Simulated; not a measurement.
# Cu2Sc2O4, PBE +U: a self-consistent calculation at fixed positions

Program: an electronic-structure code (development build), plane waves with its own PAW datasets. The cell matches entry 4000165 of the Crystallography Open Database, at 0.966 times its volume per atom.

## Input

Lengths are in Å, energies in eV and positions fractional. Keys for the starting density, mixing and convergence are left out.

```yaml
crystal:
  lattice:
    - [3.19389712, 0.0, 0.0]
    - [-1.59694856, 2.76599496, 0.0]
    - [0.0, 0.0, 11.28513611]
  atoms:
    - { symbol: Cu, position: [0.3333, 0.6667, 0.25] }
    - { symbol: Cu, position: [0.6666, 0.3333, 0.75] }
    - { symbol: Sc, position: [0.0, 0.0, 0.0] }
    - { symbol: Sc, position: [0.0, 0.0, 0.5] }
    - { symbol: O, position: [0.3333, 0.6667, 0.08976] }
    - { symbol: O, position: [0.6666, 0.3333, 0.58976] }
    - { symbol: O, position: [0.3333, 0.6667, 0.41024] }
    - { symbol: O, position: [0.6667, 0.3334, 0.91024] }
kpoints:
  mp_grid: { grid: [6, 6, 2], shift: [0.0, 0.0, 0.5] }
magnetization:
  spin_polarized: false
scf:
  occupations: { method: fermi_dirac, width: 0.1201 }
hamiltonian:
  pseudopotentials: { kind: paw }
  xc: pbe
  hubbard: { projectors: atomic, sites: [{ species: Cu, l: d, u_eff: 1.99 }] }
basis:
  ecutwfc: 420
```

## Result

- Free energy: -19800.2490 eV per cell, -2475.0311 eV per atom (its zero depends on the PAW datasets)
- Energy extrapolated to zero smearing: -19800.2490 eV per cell
- Valence electrons: 84
- k-points at the start of the run: 36
- Spin: not polarised

Electrons near each atom are the smooth valence density's integral over a sphere (radii in Å: Cu 1.40, Sc 1.40, O 0.95). The spheres may overlap, only waves up to 11 Å⁻¹ are summed, and the values aren't ionic charges.

| Atom | Electrons |
|---|---|
| Cu 1 | 19.15 |
| Cu 2 | 19.15 |
| Sc 3 | 10.06 |
| Sc 4 | 10.06 |
| O 5 | 5.80 |
| O 6 | 5.80 |
| O 7 | 5.80 |
| O 8 | 5.80 |

Eigenvalues of the Hubbard occupation matrices (for one spin):

- Cu 1 3d: 0.90 0.99 0.99 1.00 1.00
- Cu 2 3d: 0.90 0.99 0.99 1.00 1.00

Long-wave Fourier components of the smooth valence density, as its integral over the cell times exp(-iG·r), in electrons:

| h k l | d, Å | Re | Im |
|---|---|---|---|
| 0 0 2 | 5.643 | -7.21 | 0.00 |
| 0 0 4 | 2.821 | 29.5 | 0.00 |
| 1 0 0 | 2.766 | -10.8 | -0.01 |
| 1 -1 0 | 2.766 | -10.8 | -0.01 |
| 0 1 0 | 2.766 | -10.8 | 0.00 |
| 1 0 1 | 2.687 | -31.6 | -0.01 |
| 1 0 -1 | 2.687 | 31.6 | 0.01 |
| 1 -1 1 | 2.687 | 31.6 | 0.01 |
| 1 -1 -1 | 2.687 | -31.6 | -0.01 |
| 0 1 1 | 2.687 | 31.6 | 0.00 |
| 0 1 -1 | 2.687 | -31.6 | 0.00 |
| 1 0 2 | 2.484 | 20.4 | 0.01 |
| 1 0 -2 | 2.484 | 20.4 | 0.00 |
| 1 -1 2 | 2.484 | 20.4 | 0.00 |

This state isn't known to be the ground state.
